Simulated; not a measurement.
# Nb2Hg2Se2, RPBE: a self-consistent calculation at fixed positions

Program: an electronic-structure code (development build), plane waves with its own PAW datasets. The cell is a known structure type with other elements put in, at an estimated volume. It was generated, and needn't be a real material.

## Input

Lengths are in Å, energies in eV and positions fractional. Keys for the starting density, mixing and convergence are left out.

```yaml
crystal:
  lattice:
    - [0.0, 0.0, 5.0947752]
    - [3.65860005, 0.0, 0.0]
    - [1.82930053, 6.51509874, -2.5473881]
  atoms:
    - { symbol: Nb, position: [0.6188, 0.8812, 0.2376] }
    - { symbol: Nb, position: [0.3812, 0.1188, 0.7624] }
    - { symbol: Hg, position: [0.221, 0.5, 0.0] }
    - { symbol: Hg, position: [0.779, 0.5, 0.0] }
    - { symbol: Se, position: [0.211, 0.789, 0.422] }
    - { symbol: Se, position: [0.789, 0.211, 0.578] }
kpoints:
  mp_grid: { grid: [4, 5, 3], shift: [0.0, 0.5, 0.0] }
magnetization:
  spin_polarized: false
scf:
  occupations: { method: gaussian, width: 0.0726 }
  lower_state_search: "off"
hamiltonian:
  pseudopotentials: { kind: paw }
  xc: rpbe
basis:
  ecutwfc: 420
```

## Result

- Free energy: -47722.1063 eV per cell, -7953.6844 eV per atom (its zero depends on the PAW datasets)
- Energy extrapolated to zero smearing: -47722.1016 eV per cell
- Valence electrons: 98
- k-points at the start of the run: 31
- Spin: not polarised

Electrons near each atom are the smooth valence density's integral over a sphere (radii in Å: Nb 1.40, Hg 1.40, Se 1.40). The spheres may overlap, only waves up to 11 Å⁻¹ are summed, and the values aren't ionic charges.

| Atom | Electrons |
|---|---|
| Nb 1 | 11.20 |
| Nb 2 | 11.20 |
| Hg 3 | 19.12 |
| Hg 4 | 19.12 |
| Se 5 | 14.99 |
| Se 6 | 14.99 |

Long-wave Fourier components of the smooth valence density, as its integral over the cell times exp(-iG·r), in electrons:

| h k l | d, Å | Re | Im |
|---|---|---|---|
| 0 0 1 | 6.515 | 11.8 | 0.00 |
| 1 0 0 | 4.745 | -1.85 | 0.00 |
| 1 0 -1 | 4.745 | -1.85 | 0.00 |
| 0 1 0 | 3.522 | -10.6 | 0.00 |
| 0 1 1 | 3.522 | -10.6 | 0.00 |
| 1 0 -2 | 3.305 | -1.47 | 0.00 |
| 1 0 1 | 3.305 | -1.47 | 0.00 |
| 0 0 2 | 3.257 | 25.0 | 0.00 |
| 1 1 0 | 2.972 | 3.73 | 0.00 |
| 1 -1 -1 | 2.972 | 3.73 | 0.00 |
| 0 1 2 | 2.798 | -44.9 | 0.00 |
| 0 1 -1 | 2.798 | -44.9 | 0.00 |
| 1 1 1 | 2.704 | -22.9 | 0.00 |
| 1 1 -1 | 2.704 | -22.9 | 0.00 |

This state isn't known to be the ground state.
